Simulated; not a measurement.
# Ge2YbRh2, PBE: a self-consistent calculation at fixed positions

Program: an electronic-structure code (development build), plane waves with its own PAW datasets. The cell is a slab in vacuum. It was generated, and needn't be a real material.

## Input

Lengths are in Å, energies in eV and positions fractional. Keys for the starting density, mixing and convergence are left out.

```yaml
crystal:
  lattice:
    - [4.163459, 0.0, 0.0]
    - [2.038944, 8.002778, 0.0]
    - [0.0, 0.0, 13.862616]
  atoms:
    - { symbol: Ge, position: [0.386559, 0.096497, 0.073131] }
    - { symbol: Ge, position: [0.823282, 0.480937, 0.116434] }
    - { symbol: Yb, position: [0.111883, 0.832698, 0.085567] }
    - { symbol: Rh, position: [0.870877, 0.173431, 0.114004] }
    - { symbol: Rh, position: [0.300478, 0.428962, 0.047425] }
kpoints:
  mp_grid: { grid: [5, 3, 1], shift: [0.0, 0.0, 0.0] }
magnetization:
  spin_polarized: false
scf:
  occupations: { method: fermi_dirac }
  lower_state_search: "off"
hamiltonian:
  pseudopotentials: { kind: paw }
  xc: pbe
basis:
  ecutwfc: 420
```

## Result

- Free energy: -35188.1159 eV per cell, -7037.6232 eV per atom (its zero depends on the PAW datasets)
- Energy extrapolated to zero smearing: -35187.9957 eV per cell
- Valence electrons: 86
- k-points at the start of the run: 8
- Spin: not polarised

Electrons near each atom are the smooth valence density's integral over a sphere (radii in Å: Ge 1.40, Yb 1.40, Rh 1.40). The spheres may overlap, only waves up to 11 Å⁻¹ are summed, and the values aren't ionic charges.

| Atom | Electrons |
|---|---|
| Ge 1 | 13.39 |
| Ge 2 | 13.21 |
| Yb 3 | 22.02 |
| Rh 4 | 16.50 |
| Rh 5 | 16.30 |

Long-wave Fourier components of the smooth valence density, as its integral over the cell times exp(-iG·r), in electrons:

| h k l | d, Å | Re | Im |
|---|---|---|---|
| 0 0 1 | 13.863 | 70.9 | -43.0 |
| 0 1 0 | 8.003 | 1.86 | -10.8 |
| 0 0 2 | 6.931 | 34.6 | -66.3 |
| 0 1 1 | 6.931 | -4.28 | -10.6 |
| 0 1 -1 | 6.931 | 6.95 | -5.92 |
| 0 1 2 | 5.239 | -7.60 | -7.04 |
| 0 1 -2 | 5.239 | 7.13 | 1.56 |
| 0 0 3 | 4.621 | -4.31 | -63.4 |
| 1 0 0 | 4.035 | 15.9 | -12.5 |
| 1 1 0 | 4.024 | 13.8 | 4.09 |
| 0 1 3 | 4.002 | -7.51 | -3.72 |
| 0 1 -3 | 4.002 | 1.96 | 7.00 |
| 0 2 0 | 4.001 | 6.10 | 7.70 |
| 1 0 1 | 3.874 | 10.9 | -25.5 |

This state isn't known to be the ground state.
